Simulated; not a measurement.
# CuO2Ca2Br2, r2SCAN +U: a self-consistent calculation at fixed positions

Program: an electronic-structure code (development build), plane waves with its own PAW datasets. The cell matches entry 2002175 of the Crystallography Open Database, at 0.973 times its volume per atom.

## Input

Lengths are in Å, energies in eV and positions fractional. Keys for the starting density, mixing and convergence are left out.

```yaml
crystal:
  lattice:
    - [0.0, 3.839527, 0.0]
    - [3.839527, 0.0, 0.0]
    - [1.919763, 1.919763, -8.55298]
  atoms:
    - { symbol: Cu, position: [0.0, 0.0, 0.0], spin: 1.0 }
    - { symbol: O, position: [0.5, 0.0, 0.0] }
    - { symbol: O, position: [0.0, 0.5, 0.0] }
    - { symbol: Ca, position: [0.4097, 0.4097, 0.1806] }
    - { symbol: Ca, position: [0.5903, 0.5903, 0.8194] }
    - { symbol: Br, position: [0.1707, 0.1707, 0.6586] }
    - { symbol: Br, position: [0.8293, 0.8293, 0.3414] }
kpoints:
  mp_grid: { grid: [5, 5, 2], shift: [0.5, 0.5, 0.0] }
magnetization:
  spin_polarized: true
scf:
  occupations: { method: gaussian, width: 0.2359 }
  lower_state_search: "off"
hamiltonian:
  pseudopotentials: { kind: paw }
  xc: r2scan
  hubbard:
    projectors: atomic
    sites: [{ l: d, u: 3.7, j: 0.62, site: 0 }]
    double_counting: amf
basis:
  ecutwfc: 500
```

## Result

- Free energy: -17007.5006 eV per cell, -2429.6429 eV per atom (its zero depends on the PAW datasets)
- Energy extrapolated to zero smearing: -17007.4959 eV per cell
- Valence electrons: 65
- k-points at the start of the run: 18
- Spin: collinear
- Total spin moment of the cell: about 0.9 μB

Electrons near each atom are the smooth valence density's integral over a sphere (radii in Å: Cu 1.40, O 0.95, Ca 1.40, Br 1.40). The spheres may overlap, only waves up to 11 Å⁻¹ are summed, and the values aren't ionic charges. The spin moments are the program's own, from other spheres that don't overlap.

| Atom | Electrons | Spin moment, μB |
|---|---|---|
| Cu 1 | 19.30 | 0.71 |
| O 2 | 5.77 | 0.10 |
| O 3 | 5.77 | 0.10 |
| Ca 4 | 8.48 | 0.00 |
| Ca 5 | 8.48 | 0.00 |
| Br 6 | 6.17 | 0.00 |
| Br 7 | 6.17 | 0.00 |

Eigenvalues of the Hubbard occupation matrices (spin up; spin down):

- Cu 1 3d: 0.99 0.99 1.00 1.00 1.00; 0.42 0.98 1.00 1.00 1.00

Long-wave Fourier components of the smooth valence density, as its integral over the cell times exp(-iG·r), in electrons:

| h k l | d, Å | Re | Im |
|---|---|---|---|
| 0 0 1 | 8.553 | 30.7 | 0.00 |
| 0 0 2 | 4.277 | 14.1 | 0.00 |
| 0 1 1 | 3.746 | 8.45 | 0.00 |
| 1 0 1 | 3.746 | 8.45 | 0.00 |
| 0 1 0 | 3.746 | 8.45 | 0.00 |
| 1 0 0 | 3.746 | 8.45 | 0.00 |
| 0 1 2 | 3.185 | 9.79 | 0.00 |
| 1 0 2 | 3.185 | 9.79 | 0.00 |
| 0 1 -1 | 3.185 | 9.79 | 0.00 |
| 1 0 -1 | 3.185 | 9.79 | 0.00 |
| 0 0 3 | 2.851 | 17.5 | 0.00 |
| 1 1 1 | 2.715 | 20.2 | 0.00 |
| 1 -1 0 | 2.715 | 20.2 | 0.00 |
| 1 1 0 | 2.588 | 7.22 | 0.00 |

This state isn't known to be the ground state.
